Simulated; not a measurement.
# Al16N15, PBEsol: a self-consistent calculation at fixed positions

Program: an electronic-structure code (development build), plane waves with its own PAW datasets. The cell is a crystal's, with a point defect. It was generated, and needn't be a real material.

## Input

Lengths are in Å, energies in eV and positions fractional. Keys for the starting density, mixing and convergence are left out.

```yaml
crystal:
  lattice:
    - [6.24746492, 0.0, 0.0]
    - [-3.12373246, 5.41046333, 0.0]
    - [0.0, 0.0, 10.08965584]
  atoms:
    - { symbol: Al, position: [0.166666667, 0.833333333, 0.0] }
    - { symbol: Al, position: [0.166666667, 0.833333333, 0.5] }
    - { symbol: Al, position: [0.187857949, 0.343928975, 0.003846218], spin: 0.25 }
    - { symbol: Al, position: [0.166666667, 0.333333333, 0.5] }
    - { symbol: Al, position: [0.656071025, 0.812142051, 0.003846218], spin: 0.25 }
    - { symbol: Al, position: [0.666666667, 0.833333333, 0.5] }
    - { symbol: Al, position: [0.656071025, 0.343928975, 0.003846218], spin: 0.25 }
    - { symbol: Al, position: [0.666666667, 0.333333333, 0.5] }
    - { symbol: Al, position: [0.333333333, 0.666666667, 0.25] }
    - { symbol: Al, position: [0.333333333, 0.666666667, 0.75] }
    - { symbol: Al, position: [0.333333333, 0.166666667, 0.25] }
    - { symbol: Al, position: [0.333333333, 0.166666667, 0.75] }
    - { symbol: Al, position: [0.833333333, 0.666666667, 0.25] }
    - { symbol: Al, position: [0.833333333, 0.666666667, 0.75] }
    - { symbol: Al, position: [0.833333333, 0.166666667, 0.25] }
    - { symbol: Al, position: [0.833333333, 0.166666667, 0.738003149], spin: 0.25 }
    - { symbol: "N", position: [0.166666667, 0.833333333, 0.1895] }
    - { symbol: "N", position: [0.166666667, 0.833333333, 0.6895] }
    - { symbol: "N", position: [0.166666667, 0.333333333, 0.1895] }
    - { symbol: "N", position: [0.166666667, 0.333333333, 0.6895] }
    - { symbol: "N", position: [0.666666667, 0.833333333, 0.1895] }
    - { symbol: "N", position: [0.666666667, 0.833333333, 0.6895] }
    - { symbol: "N", position: [0.666666667, 0.333333333, 0.1895] }
    - { symbol: "N", position: [0.666666667, 0.333333333, 0.6895] }
    - { symbol: "N", position: [0.333333333, 0.666666667, 0.4395] }
    - { symbol: "N", position: [0.333333333, 0.666666667, 0.9395] }
    - { symbol: "N", position: [0.333333333, 0.166666667, 0.4395] }
    - { symbol: "N", position: [0.333333333, 0.166666667, 0.9395] }
    - { symbol: "N", position: [0.833333333, 0.666666667, 0.4395] }
    - { symbol: "N", position: [0.833333333, 0.666666667, 0.9395] }
    - { symbol: "N", position: [0.833333333, 0.166666667, 0.4395] }
kpoints:
  mp_grid: { grid: [4, 4, 2], shift: [0.0, 0.0, 0.0] }
magnetization:
  spin_polarized: true
scf:
  occupations: { method: fermi_dirac }
hamiltonian:
  pseudopotentials: { kind: paw }
  xc: pbesol
basis:
  ecutwfc: 420
total_charge: 2
```

## Result

- Free energy: -14127.9703 eV per cell, -455.7410 eV per atom (its zero depends on the PAW datasets)
- Energy extrapolated to zero smearing: -14127.9058 eV per cell
- Valence electrons: 121
- k-points at the start of the run: 8
- Spin: collinear, with every site's spin moment under 0.01 μB

Electrons near each atom are the smooth valence density's integral over a sphere (radii in Å: Al 1.40, N 1.02). The spheres may overlap, only waves up to 11 Å⁻¹ are summed, and the values aren't ionic charges.

| Atom | Electrons |
|---|---|
| Al 1 | 3.28 |
| Al 2 | 3.29 |
| Al 3 | 3.06 |
| Al 4 | 3.29 |
| Al 5 | 3.06 |
| Al 6 | 3.29 |
| Al 7 | 3.06 |
| Al 8 | 3.29 |
| Al 9 | 3.29 |
| Al 10 | 3.30 |
| Al 11 | 3.29 |
| Al 12 | 3.30 |
| Al 13 | 3.29 |
| Al 14 | 3.30 |
| Al 15 | 3.27 |
| Al 16 | 3.06 |
| N 17 | 5.10 |
| N 18 | 5.10 |
| N 19 | 5.10 |
| N 20 | 5.10 |
| N 21 | 5.10 |
| N 22 | 5.10 |
| N 23 | 5.10 |
| N 24 | 5.10 |
| N 25 | 5.09 |
| N 26 | 5.12 |
| N 27 | 5.09 |
| N 28 | 5.12 |
| N 29 | 5.09 |
| N 30 | 5.12 |
| N 31 | 5.10 |

Long-wave Fourier components of the smooth valence density, as its integral over the cell times exp(-iG·r), in electrons:

| h k l | d, Å | Re | Im |
|---|---|---|---|
| 0 0 1 | 10.090 | -4.92 | -2.07 |
| 0 1 0 | 5.410 | -2.68 | 4.33 |
| 1 0 0 | 5.410 | -2.68 | -4.33 |
| 1 -1 0 | 5.410 | 2.68 | -4.33 |
| 0 0 2 | 5.045 | -3.39 | -3.69 |
| 1 0 1 | 4.768 | -1.01 | -4.77 |
| 1 0 -1 | 4.768 | -3.98 | -3.11 |
| 0 1 1 | 4.768 | -3.98 | 3.11 |
| 0 1 -1 | 4.768 | -1.01 | 4.77 |
| 1 -1 1 | 4.768 | 3.98 | -3.11 |
| 1 -1 -1 | 4.768 | 1.01 | -4.77 |
| 0 1 2 | 3.690 | -4.29 | 1.16 |
| 0 1 -2 | 3.690 | 0.86 | 4.15 |
| 1 0 2 | 3.690 | 0.86 | -4.15 |

This state isn't known to be the ground state.
